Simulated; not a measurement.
# Ca3NP, PBEsol: a self-consistent calculation at fixed positions

Program: an electronic-structure code (development build), plane waves with its own PAW datasets. The cell is disordered. It was generated, and needn't be a real material.

## Input

Lengths are in Å, energies in eV and positions fractional. Keys for the starting density, mixing and convergence are left out.

```yaml
crystal:
  lattice:
    - [4.876108, -0.041178, 0.527093]
    - [-0.640995, 4.987773, 0.307024]
    - [0.590834, -0.006473, 4.818622]
  atoms:
    - { symbol: Ca, position: [0.177268, 0.105178, 0.328554] }
    - { symbol: Ca, position: [0.71069, 0.823711, 0.055806] }
    - { symbol: Ca, position: [0.619767, 0.413708, 0.60828] }
    - { symbol: "N", position: [0.14165, 0.59719, 0.417661] }
    - { symbol: P, position: [0.045154, 0.406132, 0.896745] }
kpoints:
  mp_grid: { grid: [4, 4, 4], shift: [0.5, 0.0, 0.5] }
magnetization:
  spin_polarized: false
scf:
  occupations: { method: fermi_dirac }
  lower_state_search: "off"
hamiltonian:
  pseudopotentials: { kind: paw }
  xc: pbesol
basis:
  ecutwfc: 420
```

## Result

- Free energy: -6500.1336 eV per cell, -1300.0267 eV per atom (its zero depends on the PAW datasets)
- Energy extrapolated to zero smearing: -6500.1076 eV per cell
- Valence electrons: 40
- k-points at the start of the run: 32
- Spin: not polarised

Electrons near each atom are the smooth valence density's integral over a sphere (radii in Å: Ca 1.40, N 1.02, P 1.39). The spheres may overlap, only waves up to 11 Å⁻¹ are summed, and the values aren't ionic charges.

| Atom | Electrons |
|---|---|
| Ca 1 | 8.55 |
| Ca 2 | 8.46 |
| Ca 3 | 8.55 |
| N 4 | 4.47 |
| P 5 | 4.35 |

Long-wave Fourier components of the smooth valence density, as its integral over the cell times exp(-iG·r), in electrons:

| h k l | d, Å | Re | Im |
|---|---|---|---|
| 0 1 0 | 4.982 | -3.67 | -1.27 |
| 1 0 0 | 4.727 | 2.09 | 1.34 |
| 0 0 1 | 4.714 | -3.58 | -4.58 |
| 1 0 1 | 3.817 | -6.24 | 2.65 |
| 1 -1 0 | 3.702 | 7.00 | -1.71 |
| 0 1 1 | 3.561 | 7.99 | -1.82 |
| 0 1 -1 | 3.302 | 3.04 | 14.3 |
| 1 1 0 | 3.209 | -3.33 | -2.76 |
| 1 -1 1 | 3.112 | 4.65 | 5.23 |
| 1 0 -1 | 3.003 | 6.32 | 10.7 |
| 1 1 1 | 2.955 | -11.4 | 6.63 |
| 1 -1 -1 | 2.745 | 0.15 | 11.8 |
| 0 2 0 | 2.491 | 1.84 | 1.75 |
| 1 1 -1 | 2.428 | -6.33 | -3.52 |

This state isn't known to be the ground state.
